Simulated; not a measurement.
# VF12Cs2TlMoNa, PBE: a self-consistent calculation at fixed positions

Program: an electronic-structure code (development build), plane waves with its own PAW datasets. The cell is a stack of two films. It was generated, and needn't be a real material.

## Input

Lengths are in Å, energies in eV and positions fractional. Keys for the starting density, mixing and convergence are left out.

```yaml
crystal:
  lattice:
    - [6.04807, -0.090261, 0.034439]
    - [2.945867, 5.277406, 0.034557]
    - [0.060228, 0.035012, 10.55835]
  atoms:
    - { symbol: V, position: [0.704114, 0.409606, 0.343387] }
    - { symbol: F, position: [0.84467, 0.549974, 0.228203] }
    - { symbol: F, position: [0.563989, 0.686861, 0.467971] }
    - { symbol: F, position: [0.560854, 0.267943, 0.465669] }
    - { symbol: F, position: [0.845275, 0.125388, 0.229925] }
    - { symbol: F, position: [0.981486, 0.271093, 0.459514] }
    - { symbol: F, position: [0.429535, 0.542371, 0.231319] }
    - { symbol: Cs, position: [0.040197, 0.737677, 0.480334] }
    - { symbol: Cs, position: [0.368332, 0.071566, 0.206501] }
    - { symbol: Tl, position: [0.035891, 0.738491, 0.069375] }
    - { symbol: F, position: [0.603664, 0.513822, 0.663596] }
    - { symbol: F, position: [0.330972, 0.645353, 0.828854] }
    - { symbol: F, position: [0.334504, 0.223876, 0.828546] }
    - { symbol: F, position: [0.61125, 0.08478, 0.665771] }
    - { symbol: F, position: [0.749972, 0.231203, 0.834036] }
    - { symbol: F, position: [0.180889, 0.513959, 0.664603] }
    - { symbol: Mo, position: [0.465179, 0.369111, 0.746392] }
    - { symbol: Na, position: [0.131089, 0.030256, 0.942625] }
kpoints:
  mp_grid: { grid: [4, 4, 2], shift: [0.5, 0.0, 0.5] }
magnetization:
  spin_polarized: false
scf:
  occupations: { method: fermi_dirac }
  lower_state_search: "off"
hamiltonian:
  pseudopotentials: { kind: paw }
  xc: pbe
basis:
  ecutwfc: 420
```

## Result

- Free energy: -41845.5913 eV per cell, -2324.7551 eV per atom (its zero depends on the PAW datasets)
- Energy extrapolated to zero smearing: -41845.3141 eV per cell
- Valence electrons: 151
- k-points at the start of the run: 16
- Spin: not polarised

Electrons near each atom are the smooth valence density's integral over a sphere (radii in Å: V 1.40, F 0.96, Cs 1.40, Tl 1.40, Mo 1.40, Na 1.40). The spheres may overlap, only waves up to 11 Å⁻¹ are summed, and the values aren't ionic charges.

| Atom | Electrons |
|---|---|
| V 1 | 13.07 |
| F 2 | 6.72 |
| F 3 | 6.67 |
| F 4 | 6.68 |
| F 5 | 6.70 |
| F 6 | 6.68 |
| F 7 | 6.72 |
| Cs 8 | 6.77 |
| Cs 9 | 6.69 |
| Tl 10 | 11.20 |
| F 11 | 6.86 |
| F 12 | 6.90 |
| F 13 | 6.94 |
| F 14 | 6.84 |
| F 15 | 6.84 |
| F 16 | 6.90 |
| Mo 17 | 16.54 |
| Na 18 | 8.39 |

Long-wave Fourier components of the smooth valence density, as its integral over the cell times exp(-iG·r), in electrons:

| h k l | d, Å | Re | Im |
|---|---|---|---|
| 0 0 1 | 10.558 | -12.3 | 2.60 |
| 1 0 0 | 5.325 | -14.6 | 5.31 |
| 0 1 0 | 5.321 | -26.1 | -19.4 |
| 0 0 2 | 5.279 | -22.6 | 8.04 |
| 1 1 0 | 5.191 | 32.7 | 12.3 |
| 1 0 1 | 4.767 | 34.2 | -39.3 |
| 0 1 1 | 4.764 | 30.5 | 7.24 |
| 1 0 -1 | 4.742 | -3.33 | -0.69 |
| 0 1 -1 | 4.738 | 7.13 | 9.36 |
| 1 1 1 | 4.683 | -23.3 | 7.17 |
| 1 1 -1 | 4.634 | 22.5 | 2.76 |
| 1 0 2 | 3.762 | 23.1 | -9.22 |
| 0 1 2 | 3.760 | 35.3 | 19.3 |
| 1 0 -2 | 3.736 | 28.3 | -2.02 |

This state isn't known to be the ground state.
